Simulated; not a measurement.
# S12P4Tl4, PBE: a self-consistent calculation at fixed positions

Program: an electronic-structure code (development build), plane waves with its own PAW datasets. The cell is a crystal's, with a point defect. It was generated, and needn't be a real material. It carries a charge of -1 e.

## Input

Lengths are in Å, energies in eV and positions fractional. Keys for the starting density, mixing and convergence are left out.

```yaml
crystal:
  lattice:
    - [-0.142201, 7.104526, 9.195905]
    - [3.844832, -3.473934, 4.475565]
    - [3.829642, 3.383363, -4.531417]
  atoms:
    - { symbol: S, position: [0.257171, 0.045391, 0.555111] }
    - { symbol: S, position: [0.744478, 0.590288, 0.064125] }
    - { symbol: S, position: [0.24737, 0.464896, 0.932249] }
    - { symbol: S, position: [0.757991, 0.976817, 0.454525] }
    - { symbol: P, position: [0.160343, 0.161542, 0.841788] }
    - { symbol: P, position: [0.680014, 0.681066, 0.344331] }
    - { symbol: P, position: [0.345773, 0.312987, 0.661746] }
    - { symbol: P, position: [0.801173, 0.813782, 0.168692] }
    - { symbol: S, position: [0.988226, 0.743866, 0.736041] }
    - { symbol: Tl, position: [0.510283, 0.237623, 0.20311] }
    - { symbol: Tl, position: [0.984854, 0.259333, 0.255077] }
    - { symbol: Tl, position: [0.50222, 0.752242, 0.759745] }
    - { symbol: S, position: [0.246958, 0.030459, 0.034525] }
    - { symbol: S, position: [0.71928, 0.503672, 0.509753] }
    - { symbol: S, position: [0.481763, 0.749731, 0.266189] }
    - { symbol: S, position: [0.003296, 0.224238, 0.764308] }
    - { symbol: S, position: [0.268722, 0.519319, 0.489788] }
    - { symbol: S, position: [0.767355, 0.018954, 0.967506] }
    - { symbol: Tl, position: [0.006186, 0.764896, 0.220553] }
    - { symbol: S, position: [0.516113, 0.259195, 0.72364] }
kpoints:
  mp_grid: { grid: [2, 3, 3], shift: [0.0, 0.0, 0.0] }
magnetization:
  spin_polarized: false
scf:
  occupations: { method: fermi_dirac }
  lower_state_search: "off"
hamiltonian:
  pseudopotentials: { kind: paw }
  xc: pbe
total_charge: -1
basis:
  ecutwfc: 420
```

## Result

- Free energy: -59612.6857 eV per cell, -2980.6343 eV per atom (its zero depends on the PAW datasets)
- Energy extrapolated to zero smearing: -59612.5400 eV per cell
- Valence electrons: 145
- k-points at the start of the run: 10
- Spin: not polarised

Electrons near each atom are the smooth valence density's integral over a sphere (radii in Å: S 1.32, P 1.39, Tl 1.40). The spheres may overlap, only waves up to 11 Å⁻¹ are summed, and the values aren't ionic charges.

| Atom | Electrons |
|---|---|
| S 1 | 5.45 |
| S 2 | 6.25 |
| S 3 | 5.34 |
| S 4 | 5.59 |
| P 5 | 5.92 |
| P 6 | 5.61 |
| P 7 | 5.53 |
| P 8 | 6.49 |
| S 9 | 4.96 |
| Tl 10 | 11.14 |
| Tl 11 | 11.14 |
| Tl 12 | 11.15 |
| S 13 | 5.59 |
| S 14 | 5.57 |
| S 15 | 5.20 |
| S 16 | 5.69 |
| S 17 | 5.31 |
| S 18 | 5.22 |
| Tl 19 | 11.39 |
| S 20 | 5.54 |

Long-wave Fourier components of the smooth valence density, as the integral over the cell of the density times exp(-iG·r), in electrons:

| h k l | d, Å | Re | Im |
|---|---|---|---|
| 1 0 0 | 11.220 | -1.68 | 2.44 |
| 0 1 0 | 6.309 | 2.72 | 0.66 |
| 0 0 1 | 6.252 | 3.50 | -11.0 |
| 1 0 -1 | 5.906 | -10.4 | 11.4 |
| 1 1 0 | 5.826 | -9.33 | 0.39 |
| 2 0 0 | 5.610 | 15.4 | 0.24 |
| 1 1 -1 | 5.509 | -11.4 | 3.05 |
| 0 1 -1 | 5.466 | 4.73 | -0.59 |
| 1 -1 0 | 5.222 | 18.9 | 0.48 |
| 1 0 1 | 5.104 | 18.4 | -11.1 |
| 2 0 -1 | 4.581 | 2.52 | 7.06 |
| 2 1 -1 | 4.549 | 7.55 | 1.06 |
| 2 1 0 | 4.486 | 0.08 | -0.33 |
| 1 -1 1 | 4.478 | -9.93 | 0.38 |

This state isn't known to be the ground state.
